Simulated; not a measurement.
# Sb4Be2, r2SCAN: a self-consistent calculation at fixed positions

Program: an electronic-structure code (development build), plane waves with its own PAW datasets. The cell is a known structure type with other elements put in, then strained and with its atoms displaced. It was generated, and needn't be a real material.

## Input

Lengths are in Å, energies in eV and positions fractional. Keys for the starting density, mixing and convergence are left out.

```yaml
crystal:
  lattice:
    - [-0.018298, -0.05694, 5.413507]
    - [5.426189, -0.057779, -0.018383]
    - [2.668267, 5.034566, -2.769388]
  atoms:
    - { symbol: Sb, position: [0.145901, 0.127449, 0.217322] }
    - { symbol: Sb, position: [0.860827, 0.909686, 0.757698] }
    - { symbol: Sb, position: [0.387576, 0.363372, 0.724293] }
    - { symbol: Sb, position: [0.607461, 0.692824, 0.264346] }
    - { symbol: Be, position: [0.314674, 0.99273, 0.024865] }
    - { symbol: Be, position: [0.763638, 0.009895, 0.018902] }
kpoints:
  mp_grid: { grid: [4, 4, 4], shift: [0.5, 0.5, 0.0] }
magnetization:
  spin_polarized: false
scf:
  occupations: { method: fermi_dirac }
  lower_state_search: "off"
hamiltonian:
  pseudopotentials: { kind: paw }
  xc: r2scan
basis:
  ecutwfc: 500
```

## Result

- Free energy: -26176.4861 eV per cell, -4362.7477 eV per atom (its zero depends on the PAW datasets)
- Energy extrapolated to zero smearing: -26176.4313 eV per cell
- Valence electrons: 64
- k-points at the start of the run: 32
- Spin: not polarised

Electrons near each atom are the smooth valence density's integral over a sphere (radii in Å: Sb 1.40, Be 1.31). The spheres may overlap, only waves up to 11 Å⁻¹ are summed, and the values aren't ionic charges.

| Atom | Electrons |
|---|---|
| Sb 1 | 13.21 |
| Sb 2 | 13.06 |
| Sb 3 | 13.07 |
| Sb 4 | 13.38 |
| Be 5 | 3.32 |
| Be 6 | 2.78 |

Long-wave Fourier components of the smooth valence density, as its integral over the cell times exp(-iG·r), in electrons:

| h k l | d, Å | Re | Im |
|---|---|---|---|
| 0 0 1 | 5.033 | 2.68 | -0.31 |
| 0 1 0 | 4.819 | 8.95 | -0.03 |
| 1 0 -1 | 4.810 | 7.03 | -1.74 |
| 0 1 1 | 4.734 | 11.5 | -2.91 |
| 1 0 0 | 4.725 | -3.82 | -0.50 |
| 1 -1 -1 | 3.845 | -2.88 | -1.29 |
| 1 1 0 | 3.818 | -3.60 | 0.54 |
| 1 1 -1 | 3.087 | 35.1 | -7.40 |
| 1 -1 0 | 3.056 | 33.7 | 4.96 |
| 1 -1 -2 | 3.055 | -30.9 | -0.86 |
| 1 1 1 | 2.999 | -34.5 | 3.22 |
| 0 1 -1 | 2.882 | 0.31 | 0.63 |
| 1 0 -2 | 2.879 | 8.54 | 0.38 |
| 0 1 2 | 2.827 | -9.43 | -1.49 |

This state isn't known to be the ground state.
